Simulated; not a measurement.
# YGe2Rh2, a composed functional: a self-consistent calculation at fixed positions

Program: an electronic-structure code (development build), plane waves with its own PAW datasets. The cell is strained, with displaced atoms. It was generated, and needn't be a real material.

## Input

Lengths are in Å, energies in eV and positions fractional. Keys for the starting density, mixing and convergence are left out.

```yaml
crystal:
  lattice:
    - [-0.052042, 4.052309, 0.121707]
    - [3.924663, -0.052042, -0.034476]
    - [1.979193, 1.848749, -4.932106]
  atoms:
    - { symbol: "Y", position: [0.038504, 0.98142, 0.981539] }
    - { symbol: Ge, position: [0.457316, 0.354068, 0.229272] }
    - { symbol: Ge, position: [0.65514, 0.652884, 0.718633] }
    - { symbol: Rh, position: [0.718569, 0.193388, 0.496094] }
    - { symbol: Rh, position: [0.24438, 0.743802, 0.506935] }
kpoints:
  mp_grid: { grid: [5, 5, 4], shift: [0.5, 0.0, 0.0] }
magnetization:
  spin_polarized: false
scf:
  occupations: { method: fermi_dirac, width: 0.049 }
  lower_state_search: "off"
hamiltonian:
  pseudopotentials: { kind: paw }
  xc: { exchange: { b88: 0.87, rpw86: 0.13 }, correlation: pbe }
basis:
  ecutwfc: 420
```

## Result

- Free energy: -25328.7071 eV per cell, -5065.7414 eV per atom (its zero depends on the PAW datasets)
- Energy extrapolated to zero smearing: -25328.6968 eV per cell
- Valence electrons: 73
- k-points at the start of the run: 51
- Spin: not polarised

Electrons near each atom are the smooth valence density's integral over a sphere (radii in Å: Y 1.40, Ge 1.40, Rh 1.40). The spheres may overlap, only waves up to 11 Å⁻¹ are summed, and the values aren't ionic charges.

| Atom | Electrons |
|---|---|
| Y 1 | 8.98 |
| Ge 2 | 14.03 |
| Ge 3 | 14.36 |
| Rh 4 | 17.28 |
| Rh 5 | 16.81 |

Long-wave Fourier components of the smooth valence density, as its integral over the cell times exp(-iG·r), in electrons:

| h k l | d, Å | Re | Im |
|---|---|---|---|
| 0 0 1 | 4.968 | -21.3 | 1.09 |
| 1 0 0 | 3.828 | -12.2 | 4.29 |
| 1 0 1 | 3.671 | -2.43 | 1.72 |
| 0 1 1 | 3.670 | -15.2 | -1.77 |
| 0 1 0 | 3.629 | -2.42 | 1.78 |
| 1 -1 0 | 2.853 | 1.01 | -5.90 |
| 1 1 1 | 2.781 | 4.37 | -9.80 |
| 1 0 -1 | 2.642 | 14.6 | -6.87 |
| 0 1 2 | 2.551 | 18.8 | 5.55 |
| 1 -1 -1 | 2.534 | 26.1 | -5.53 |
| 0 1 -1 | 2.511 | 16.0 | -3.09 |
| 1 0 2 | 2.491 | 16.0 | -0.67 |
| 0 0 2 | 2.484 | 5.37 | -4.96 |
| 1 1 0 | 2.458 | 20.4 | 4.77 |

This state isn't known to be the ground state.
